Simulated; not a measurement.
# La8Co8Se8O12, PBE: a self-consistent calculation at fixed positions

Program: an electronic-structure code (development build), plane waves with its own PAW datasets. The cell is a crystal's, with a point defect. It was generated, and needn't be a real material.

## Input

Lengths are in Å, energies in eV and positions fractional. Keys for the starting density, mixing and convergence are left out.

```yaml
crystal:
  lattice:
    - [-0.16128, 8.034134, -0.208473]
    - [8.082756, -0.16128, 0.112473]
    - [1.933715, -1.812909, -9.237556]
  atoms:
    - { symbol: La, position: [0.635672, 0.332583, 0.630604] }
    - { symbol: La, position: [0.659497, 0.843307, 0.630308] }
    - { symbol: La, position: [0.189181, 0.340373, 0.631499] }
    - { symbol: La, position: [0.144131, 0.824118, 0.638089] }
    - { symbol: La, position: [0.860704, 0.165759, 0.374614] }
    - { symbol: La, position: [0.82955, 0.678246, 0.369933] }
    - { symbol: La, position: [0.323633, 0.164244, 0.356607] }
    - { symbol: La, position: [0.345326, 0.658709, 0.374123] }
    - { symbol: Co, position: [0.00324, 0.242434, 0.003717] }
    - { symbol: Co, position: [0.007944, 0.74068, 0.019243] }
    - { symbol: Co, position: [0.476684, 0.237552, 0.007152] }
    - { symbol: Se, position: [0.488524, 0.733251, 0.995831] }
    - { symbol: Co, position: [0.266439, 0.988985, 0.989106] }
    - { symbol: Co, position: [0.222427, 0.493787, 0.995336] }
    - { symbol: Co, position: [0.747383, 0.013707, 0.991851] }
    - { symbol: Co, position: [0.737497, 0.508432, 0.999748] }
    - { symbol: O, position: [0.872327, 0.371729, 0.510933] }
    - { symbol: O, position: [0.886781, 0.876857, 0.502871] }
    - { symbol: O, position: [0.375056, 0.366073, 0.494108] }
    - { symbol: O, position: [0.3632, 0.870319, 0.492886] }
    - { symbol: O, position: [0.640285, 0.131803, 0.516866] }
    - { symbol: O, position: [0.625472, 0.611911, 0.509007] }
    - { symbol: O, position: [0.122456, 0.130511, 0.496044] }
    - { symbol: O, position: [0.14049, 0.624156, 0.498632] }
    - { symbol: O, position: [0.240924, 0.247017, 0.994721] }
    - { symbol: O, position: [0.251219, 0.762962, 0.993512] }
    - { symbol: O, position: [0.75158, 0.243182, 0.012993] }
    - { symbol: O, position: [0.748428, 0.760152, 0.000828] }
    - { symbol: Se, position: [0.956493, 0.061493, 0.809561] }
    - { symbol: Se, position: [0.938529, 0.543262, 0.792524] }
    - { symbol: Se, position: [0.464649, 0.043636, 0.812807] }
    - { symbol: Se, position: [0.454481, 0.544233, 0.805701] }
    - { symbol: Se, position: [0.538012, 0.458543, 0.182967] }
    - { symbol: Se, position: [0.541872, 0.960179, 0.177964] }
    - { symbol: Se, position: [0.057029, 0.46358, 0.19659] }
    - { symbol: Co, position: [0.031346, 0.955425, 0.196652] }
kpoints:
  mp_grid: { grid: [3, 3, 2], shift: [0.0, 0.5, 0.0] }
magnetization:
  spin_polarized: false
scf:
  occupations: { method: methfessel_paxton, width: 0.0126 }
  lower_state_search: "off"
hamiltonian:
  pseudopotentials: { kind: paw }
  xc: pbe
basis:
  ecutwfc: 420
```

## Result

- Free energy: -141595.5088 eV per cell, -3933.2086 eV per atom (its zero depends on the PAW datasets)
- Energy extrapolated to zero smearing: -141595.5087 eV per cell
- Valence electrons: 424
- k-points at the start of the run: 10
- Spin: not polarised

Electrons near each atom are the smooth valence density's integral over a sphere (radii in Å: La 1.40, Co 1.39, Se 1.40, O 0.95). The spheres may overlap, only waves up to 11 Å⁻¹ are summed, and the values aren't ionic charges.

| Atom | Electrons |
|---|---|
| La 1 | 8.48 |
| La 2 | 8.27 |
| La 3 | 8.40 |
| La 4 | 8.31 |
| La 5 | 8.37 |
| La 6 | 8.31 |
| La 7 | 8.32 |
| La 8 | 8.44 |
| Co 9 | 16.65 |
| Co 10 | 16.47 |
| Co 11 | 16.68 |
| Se 12 | 15.21 |
| Co 13 | 16.90 |
| Co 14 | 16.52 |
| Co 15 | 16.75 |
| Co 16 | 16.45 |
| O 17 | 5.66 |
| O 18 | 5.77 |
| O 19 | 5.82 |
| O 20 | 5.70 |
| O 21 | 5.73 |
| O 22 | 5.74 |
| O 23 | 5.76 |
| O 24 | 5.74 |
| O 25 | 5.65 |
| O 26 | 5.72 |
| O 27 | 5.59 |
| O 28 | 5.62 |
| Se 29 | 15.02 |
| Se 30 | 15.00 |
| Se 31 | 15.14 |
| Se 32 | 15.10 |
| Se 33 | 15.09 |
| Se 34 | 15.09 |
| Se 35 | 15.06 |
| Co 36 | 16.27 |

Long-wave Fourier components of the smooth valence density, as its integral over the cell times exp(-iG·r), in electrons:

| h k l | d, Å | Re | Im |
|---|---|---|---|
| 0 0 1 | 9.306 | 97.7 | 0.58 |
| 0 1 0 | 7.935 | 0.70 | -2.73 |
| 1 0 0 | 7.924 | 1.33 | -5.29 |
| 0 1 1 | 6.689 | 5.93 | -3.16 |
| 1 0 -1 | 6.587 | 0.73 | 3.12 |
| 1 -1 0 | 5.631 | 2.98 | 1.45 |
| 1 0 1 | 5.599 | -5.79 | -8.26 |
| 1 1 0 | 5.583 | 0.85 | 4.61 |
| 0 1 -1 | 5.546 | 1.99 | -0.39 |
| 1 -1 -1 | 5.457 | -4.38 | 4.10 |
| 1 1 1 | 4.824 | -1.60 | -1.76 |
| 1 1 -1 | 4.752 | -8.35 | 0.62 |
| 0 0 2 | 4.653 | 94.9 | -6.20 |
| 0 1 2 | 4.389 | 3.05 | 1.94 |

This state isn't known to be the ground state.
